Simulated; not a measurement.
# O8V4, PBE: a self-consistent calculation at fixed positions

Program: an electronic-structure code (development build), plane waves with its own PAW datasets. The cell is strained, with displaced atoms. It was generated, and needn't be a real material.

## Input

Lengths are in Å, energies in eV and positions fractional. Keys for the starting density, mixing and convergence are left out.

```yaml
crystal:
  lattice:
    - [4.45261, -0.024917, 0.019222]
    - [-0.012696, 4.489307, 2.854338]
    - [0.037139, -4.524473, 2.909645]
  atoms:
    - { symbol: O, position: [0.293677, 0.633828, 0.342013] }
    - { symbol: O, position: [0.33166, 0.170499, 0.876525] }
    - { symbol: O, position: [0.196058, 0.158619, 0.37238] }
    - { symbol: O, position: [0.224239, 0.64419, 0.846465] }
    - { symbol: O, position: [0.701888, 0.816227, 0.122679] }
    - { symbol: O, position: [0.673227, 0.350588, 0.666669] }
    - { symbol: O, position: [0.818251, 0.348647, 0.181738] }
    - { symbol: O, position: [0.816036, 0.833335, 0.663684] }
    - { symbol: V, position: [0.006219, 0.034415, 0.010834] }
    - { symbol: V, position: [0.982553, 0.526957, 0.499232] }
    - { symbol: V, position: [0.52063, 0.496645, 0.995345] }
    - { symbol: V, position: [0.493573, 0.999486, 0.502003] }
kpoints:
  mp_grid: { grid: [4, 4, 4], shift: [0.5, 0.5, 0.0] }
magnetization:
  spin_polarized: false
scf:
  occupations: { method: fermi_dirac }
  lower_state_search: "off"
hamiltonian:
  pseudopotentials: { kind: paw }
  xc: pbe
basis:
  ecutwfc: 420
```

## Result

- Free energy: -16195.1375 eV per cell, -1349.5948 eV per atom (its zero depends on the PAW datasets)
- Energy extrapolated to zero smearing: -16194.9461 eV per cell
- Valence electrons: 100
- k-points at the start of the run: 32
- Spin: not polarised

Electrons near each atom are the smooth valence density's integral over a sphere (radii in Å: O 0.95, V 1.40). The spheres may overlap, only waves up to 11 Å⁻¹ are summed, and the values aren't ionic charges.

| Atom | Electrons |
|---|---|
| O 1 | 5.77 |
| O 2 | 5.82 |
| O 3 | 5.71 |
| O 4 | 5.68 |
| O 5 | 5.77 |
| O 6 | 5.83 |
| O 7 | 5.90 |
| O 8 | 5.86 |
| V 9 | 13.50 |
| V 10 | 14.33 |
| V 11 | 14.46 |
| V 12 | 13.13 |

Long-wave Fourier components of the smooth valence density, as its integral over the cell times exp(-iG·r), in electrons:

| h k l | d, Å | Re | Im |
|---|---|---|---|
| 0 0 1 | 4.883 | 0.85 | 0.12 |
| 0 1 0 | 4.829 | -2.95 | -0.76 |
| 0 1 -1 | 4.506 | 0.88 | -2.64 |
| 1 0 0 | 4.452 | -1.10 | 0.93 |
| 1 0 1 | 3.312 | -2.19 | -2.28 |
| 1 1 0 | 3.275 | -0.94 | -1.55 |
| 1 -1 0 | 3.271 | 2.03 | -2.84 |
| 1 0 -1 | 3.269 | -0.95 | 4.01 |
| 1 -1 1 | 3.185 | 38.4 | 4.35 |
| 1 1 -1 | 3.150 | 38.0 | -2.91 |
| 0 1 1 | 2.882 | -0.81 | -2.01 |
| 0 1 -2 | 2.678 | 1.27 | 1.51 |
| 0 2 -1 | 2.651 | -0.45 | 0.37 |
| 0 0 2 | 2.441 | 18.8 | 0.66 |

This state isn't known to be the ground state.
